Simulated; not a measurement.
# Pd3LuIr, a composed functional: a self-consistent calculation at fixed positions

Program: an electronic-structure code (development build), plane waves with its own PAW datasets. The cell is a known structure type with other elements put in, at an estimated volume. It was generated, and needn't be a real material.

## Input

Lengths are in Å, energies in eV and positions fractional. Keys for the starting density, mixing and convergence are left out.

```yaml
crystal:
  lattice:
    - [4.215691, 0.0, 0.0]
    - [0.0, 4.215691, 0.0]
    - [0.0, 0.0, 4.215691]
  atoms:
    - { symbol: Pd, position: [0.0, 0.5, 0.5] }
    - { symbol: Pd, position: [0.5, 0.0, 0.5] }
    - { symbol: Pd, position: [0.5, 0.5, 0.0] }
    - { symbol: Lu, position: [0.0, 0.0, 0.0] }
    - { symbol: Ir, position: [0.5, 0.5, 0.5] }
kpoints:
  mp_grid: { grid: [3, 3, 3], shift: [0, 0, 0] }
magnetization:
  spin_polarized: false
scf:
  occupations: { method: fermi_dirac }
hamiltonian:
  pseudopotentials: { kind: paw }
  xc:
    exchange: pbe
    correlation: pbe
    exx: { coeff: 0.211, omega: 0.321 }
basis:
  ecutwfc: 420
```

## Result

The hybrid ran on the mesh above. Its free energy and density were then corrected to a 4×4×4 mesh, by adding the change that a PBE run showed between the two meshes.

- Free energy: -47582.0934 eV per cell, -9516.4187 eV per atom (its zero depends on the PAW datasets)
- Valence electrons: 96
- k-points at the start of the run: 4
- Spin: not polarised

Electrons near each atom are the smooth valence density's integral over a sphere (radii in Å: Pd 1.40, Lu 1.40, Ir 1.40). The spheres may overlap, only waves up to 11 Å⁻¹ are summed, and the values aren't ionic charges.

| Atom | Electrons |
|---|---|
| Pd 1 | 18.57 |
| Pd 2 | 18.57 |
| Pd 3 | 18.57 |
| Lu 4 | 22.91 |
| Ir 5 | 18.64 |

Long-wave Fourier components of the smooth valence density, as its integral over the cell times exp(-iG·r), in electrons:

| h k l | d, Å | Re | Im |
|---|---|---|---|
| 0 0 1 | 4.216 | -6.98 | 0.00 |
| 0 1 0 | 4.216 | -6.98 | 0.00 |
| 1 0 0 | 4.216 | -6.98 | 0.00 |
| 0 1 1 | 2.981 | 15.3 | 0.00 |
| 0 1 -1 | 2.981 | 15.3 | 0.00 |
| 1 0 1 | 2.981 | 15.3 | 0.00 |
| 1 0 -1 | 2.981 | 15.3 | 0.00 |
| 1 1 0 | 2.981 | 15.3 | 0.00 |
| 1 -1 0 | 2.981 | 15.3 | 0.00 |
| 1 1 1 | 2.434 | 35.8 | 0.00 |
| 1 1 -1 | 2.434 | 35.8 | 0.00 |
| 1 -1 1 | 2.434 | 35.8 | 0.00 |
| 1 -1 -1 | 2.434 | 35.8 | 0.00 |
| 0 0 2 | 2.108 | 43.5 | 0.00 |

This state isn't known to be the ground state.
